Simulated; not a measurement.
# Si6Ti4, PBE: a self-consistent calculation at fixed positions

Program: an electronic-structure code (development build), plane waves with its own PAW datasets. The cell is a known structure type with other elements put in, then strained and with its atoms displaced. It was generated, and needn't be a real material.

## Input

Lengths are in Å, energies in eV and positions fractional. Keys for the starting density, mixing and convergence are left out.

```yaml
crystal:
  lattice:
    - [6.362973, 0.008819, 0.180003]
    - [0.008819, 6.155749, 0.047326]
    - [0.114865, 0.0302, 3.949065]
  atoms:
    - { symbol: Si, position: [0.011763, 0.993095, 0.981221] }
    - { symbol: Si, position: [0.486482, 0.501623, 0.45177] }
    - { symbol: Si, position: [0.202207, 0.387499, 0.016025] }
    - { symbol: Si, position: [0.613272, 0.197701, 0.994781] }
    - { symbol: Si, position: [0.808444, 0.593383, 0.00186] }
    - { symbol: Si, position: [0.374175, 0.83031, 0.946707] }
    - { symbol: Ti, position: [0.31789, 0.140745, 0.507011] }
    - { symbol: Ti, position: [0.884752, 0.303152, 0.535069] }
    - { symbol: Ti, position: [0.706553, 0.868497, 0.483186] }
    - { symbol: Ti, position: [0.108797, 0.682248, 0.512872] }
kpoints:
  mp_grid: { grid: [3, 3, 5], shift: [0.5, 0.5, 0.0] }
magnetization:
  spin_polarized: false
scf:
  occupations: { method: fermi_dirac }
  lower_state_search: "off"
hamiltonian:
  pseudopotentials: { kind: paw }
  xc: pbe
basis:
  ecutwfc: 420
```

## Result

- Free energy: -13816.8452 eV per cell, -1381.6845 eV per atom (its zero depends on the PAW datasets)
- Energy extrapolated to zero smearing: -13816.7246 eV per cell
- Valence electrons: 72
- k-points at the start of the run: 23
- Spin: not polarised

Electrons near each atom are the smooth valence density's integral over a sphere (radii in Å: Si 1.40, Ti 1.40). The spheres may overlap, only waves up to 11 Å⁻¹ are summed, and the values aren't ionic charges.

| Atom | Electrons |
|---|---|
| Si 1 | 3.41 |
| Si 2 | 3.44 |
| Si 3 | 3.45 |
| Si 4 | 3.42 |
| Si 5 | 3.44 |
| Si 6 | 3.40 |
| Ti 7 | 11.13 |
| Ti 8 | 11.04 |
| Ti 9 | 10.96 |
| Ti 10 | 11.05 |

Long-wave Fourier components of the smooth valence density, as its integral over the cell times exp(-iG·r), in electrons:

| h k l | d, Å | Re | Im |
|---|---|---|---|
| 1 0 0 | 6.355 | 6.46 | 0.16 |
| 0 1 0 | 6.155 | 3.64 | -1.10 |
| 1 1 0 | 4.426 | -9.26 | 2.17 |
| 1 -1 0 | 4.417 | -5.72 | -0.74 |
| 0 0 1 | 3.944 | -27.4 | 2.30 |
| 1 0 1 | 3.441 | -4.34 | 1.58 |
| 0 1 1 | 3.344 | -1.39 | -0.03 |
| 0 1 -1 | 3.298 | -4.43 | 0.46 |
| 1 0 -1 | 3.268 | -5.31 | -2.55 |
| 2 0 0 | 3.178 | -8.42 | 2.12 |
| 0 2 0 | 3.078 | -11.5 | -0.47 |
| 1 1 1 | 3.022 | 9.80 | -0.86 |
| 1 -1 1 | 2.985 | 4.95 | -3.29 |
| 1 -1 -1 | 2.900 | 3.93 | 2.37 |

This state isn't known to be the ground state.
